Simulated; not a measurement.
# Co2Se2, r2SCAN with spin-orbit coupling: a self-consistent calculation at fixed positions

Program: an electronic-structure code (development build), plane waves with its own PAW datasets. The cell is a known structure type with other elements put in, at an estimated volume. It was generated, and needn't be a real material.

## Input

Lengths are in Å, energies in eV and positions fractional. Keys for the starting density, mixing and convergence are left out.

```yaml
crystal:
  lattice:
    - [1.817186, 3.147453, 0.0]
    - [-1.817186, 3.147453, 0.0]
    - [0.0, 0.0, 5.012926]
  atoms:
    - { symbol: Co, position: [0.0, 0.0, 0.0] }
    - { symbol: Co, position: [0.0, 0.0, 0.5] }
    - { symbol: Se, position: [0.33333, 0.33334, 0.25] }
    - { symbol: Se, position: [0.66666, 0.66667, 0.75] }
kpoints:
  mp_grid: { grid: [6, 6, 4], shift: [0.0, 0.0, 0.0] }
magnetization:
  noncollinear: true
  spin_orbit: true
scf:
  occupations: { method: cold, width: 0.021 }
hamiltonian:
  pseudopotentials: { kind: paw_fr }
  xc: r2scan
basis:
  ecutwfc: 500
```

## Result

- Free energy: -21210.2194 eV per cell, -5302.5549 eV per atom (its zero depends on the PAW datasets)
- Energy extrapolated to zero smearing: -21210.2194 eV per cell
- Valence electrons: 66
- k-points at the start of the run: 21
- Spin: spinor wavefunctions, with every site's spin moment under 0.01 μB

Electrons near each atom are the smooth valence density's integral over a sphere (radii in Å: Co 1.39, Se 1.40). The spheres may overlap, only waves up to 11 Å⁻¹ are summed, and the values aren't ionic charges.

| Atom | Electrons |
|---|---|
| Co 1 | 17.07 |
| Co 2 | 17.07 |
| Se 3 | 15.36 |
| Se 4 | 15.36 |

Long-wave Fourier components of the smooth valence density, as its integral over the cell times exp(-iG·r), in electrons:

| h k l | d, Å | Re | Im |
|---|---|---|---|
| 0 1 0 | 3.147 | 14.7 | 0.00 |
| 1 0 0 | 3.147 | 14.7 | 0.00 |
| 1 1 0 | 3.147 | 14.7 | 0.00 |
| 0 1 1 | 2.666 | -17.3 | 0.00 |
| 0 1 -1 | 2.666 | 17.3 | 0.00 |
| 1 0 1 | 2.666 | -17.3 | 0.00 |
| 1 0 -1 | 2.666 | 17.3 | 0.00 |
| 1 1 1 | 2.666 | 17.3 | 0.00 |
| 1 1 -1 | 2.666 | -17.3 | 0.00 |
| 0 0 2 | 2.506 | 3.74 | 0.00 |
| 0 1 2 | 1.961 | 26.5 | 0.00 |
| 0 1 -2 | 1.961 | 26.5 | 0.00 |
| 1 0 2 | 1.961 | 26.5 | 0.00 |
| 1 0 -2 | 1.961 | 26.5 | 0.00 |

A later search on this cell and these settings reached a state 132 meV per atom lower, so the state above isn't the ground state.
